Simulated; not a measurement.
# GeCl6Rb2, a composed functional: a self-consistent calculation at fixed positions

Program: an electronic-structure code (development build), plane waves with its own PAW datasets. The cell is a known structure type with other elements put in, then strained and with its atoms displaced. It was generated, and needn't be a real material.

## Input

Lengths are in Å, energies in eV and positions fractional. Keys for the starting density, mixing and convergence are left out.

```yaml
crystal:
  lattice:
    - [0.009766, 4.981151, 5.036206]
    - [5.177653, -0.098376, 5.144347]
    - [5.142554, 5.054194, -0.063277]
  atoms:
    - { symbol: Ge, position: [0.976711, 0.029147, 0.990015] }
    - { symbol: Cl, position: [0.775118, 0.202202, 0.255362] }
    - { symbol: Cl, position: [0.227743, 0.750889, 0.243997] }
    - { symbol: Cl, position: [0.259298, 0.755893, 0.765395] }
    - { symbol: Cl, position: [0.758947, 0.245923, 0.746486] }
    - { symbol: Cl, position: [0.236334, 0.275032, 0.760415] }
    - { symbol: Cl, position: [0.750264, 0.769191, 0.233233] }
    - { symbol: Rb, position: [0.238505, 0.275975, 0.225841] }
    - { symbol: Rb, position: [0.740972, 0.764576, 0.753526] }
kpoints:
  mp_grid: { grid: [3, 3, 3], shift: [0.0, 0.5, 0.0] }
magnetization:
  spin_polarized: false
scf:
  occupations: { method: gaussian, width: 0.0599 }
  lower_state_search: "off"
hamiltonian:
  pseudopotentials: { kind: paw }
  xc: { exchange: r2scan, correlation: pbesol }
basis:
  ecutwfc: 500
```

## Result

- Free energy: -17410.4469 eV per cell, -1934.4941 eV per atom (its zero depends on the PAW datasets)
- Energy extrapolated to zero smearing: -17410.4469 eV per cell
- Valence electrons: 74
- k-points at the start of the run: 14
- Spin: not polarised

Electrons near each atom are the smooth valence density's integral over a sphere (radii in Å: Ge 1.40, Cl 1.28, Rb 1.40). The spheres may overlap, only waves up to 11 Å⁻¹ are summed, and the values aren't ionic charges.

| Atom | Electrons |
|---|---|
| Ge 1 | 12.61 |
| Cl 2 | 6.23 |
| Cl 3 | 6.18 |
| Cl 4 | 6.17 |
| Cl 5 | 6.20 |
| Cl 6 | 6.17 |
| Cl 7 | 6.19 |
| Rb 8 | 7.45 |
| Rb 9 | 7.45 |

Long-wave Fourier components of the smooth valence density, as the integral over the cell of the density times exp(-iG·r), in electrons:

| h k l | d, Å | Re | Im |
|---|---|---|---|
| 0 1 0 | 5.999 | 13.5 | -1.66 |
| 0 0 1 | 5.945 | 14.9 | 0.79 |
| 1 1 1 | 5.845 | 13.5 | 0.34 |
| 1 0 0 | 5.831 | 14.4 | 1.60 |
| 0 1 1 | 5.155 | 9.87 | -2.20 |
| 1 1 0 | 5.120 | 9.62 | 2.31 |
| 1 0 1 | 5.065 | 9.55 | -1.24 |
| 0 1 -1 | 3.663 | 11.0 | -1.24 |
| 1 2 1 | 3.648 | 12.1 | -0.96 |
| 1 -1 0 | 3.621 | 11.3 | 8.66 |
| 1 0 -1 | 3.617 | 11.7 | 1.16 |
| 1 1 2 | 3.604 | 11.7 | 1.05 |
| 2 1 1 | 3.542 | 11.4 | 0.43 |
| 1 2 0 | 3.124 | 11.5 | -1.83 |

This state isn't known to be the ground state.
